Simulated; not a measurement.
# Ag2InLa, r2SCAN: a self-consistent calculation at fixed positions

Program: an electronic-structure code (development build), plane waves with its own PAW datasets. The cell matches entry 1509645 of the Crystallography Open Database, at 1.040 times its volume per atom.

## Input

Lengths are in Å, energies in eV and positions fractional. Keys for the starting density, mixing and convergence are left out.

```yaml
crystal:
  lattice:
    - [0.0, 3.625314, 3.625314]
    - [3.625314, 0.0, 3.625314]
    - [3.625314, 3.625314, 0.0]
  atoms:
    - { symbol: Ag, position: [0.25, 0.25, 0.25] }
    - { symbol: Ag, position: [0.75, 0.75, 0.75] }
    - { symbol: In, position: [0.0, 0.0, 0.0] }
    - { symbol: La, position: [0.5, 0.5, 0.5] }
kpoints:
  mp_grid: { grid: [4, 4, 4], shift: [0.0, 0.0, 0.0] }
magnetization:
  spin_polarized: false
scf:
  occupations: { method: fermi_dirac }
  lower_state_search: "off"
hamiltonian:
  pseudopotentials: { kind: paw }
  xc: r2scan
basis:
  ecutwfc: 500
```

## Result

- Free energy: -27085.9178 eV per cell, -6771.4795 eV per atom (its zero depends on the PAW datasets)
- Energy extrapolated to zero smearing: -27085.8836 eV per cell
- Valence electrons: 62
- k-points at the start of the run: 8
- Spin: not polarised

Electrons near each atom are the smooth valence density's integral over a sphere (radii in Å: Ag 1.40, In 1.40, La 1.40). The spheres may overlap, only waves up to 11 Å⁻¹ are summed, and the values aren't ionic charges.

| Atom | Electrons |
|---|---|
| Ag 1 | 18.08 |
| Ag 2 | 18.08 |
| In 3 | 11.40 |
| La 4 | 8.19 |

Long-wave Fourier components of the smooth valence density, as its integral over the cell times exp(-iG·r), in electrons:

| h k l | d, Å | Re | Im |
|---|---|---|---|
| 1 1 1 | 4.186 | 3.42 | 0.00 |
| 0 0 1 | 4.186 | 3.42 | 0.00 |
| 0 1 0 | 4.186 | 3.42 | 0.00 |
| 1 0 0 | 4.186 | 3.42 | 0.00 |
| 0 1 1 | 3.625 | -14.5 | 0.00 |
| 1 0 1 | 3.625 | -14.5 | 0.00 |
| 1 1 0 | 3.625 | -14.5 | 0.00 |
| 1 1 2 | 2.563 | 31.5 | 0.00 |
| 1 2 1 | 2.563 | 31.5 | 0.00 |
| 1 -1 0 | 2.563 | 31.5 | 0.00 |
| 2 1 1 | 2.563 | 31.5 | 0.00 |
| 0 1 -1 | 2.563 | 31.5 | 0.00 |
| 1 0 -1 | 2.563 | 31.5 | 0.00 |
| 0 2 1 | 2.186 | 3.40 | 0.00 |

This state isn't known to be the ground state.
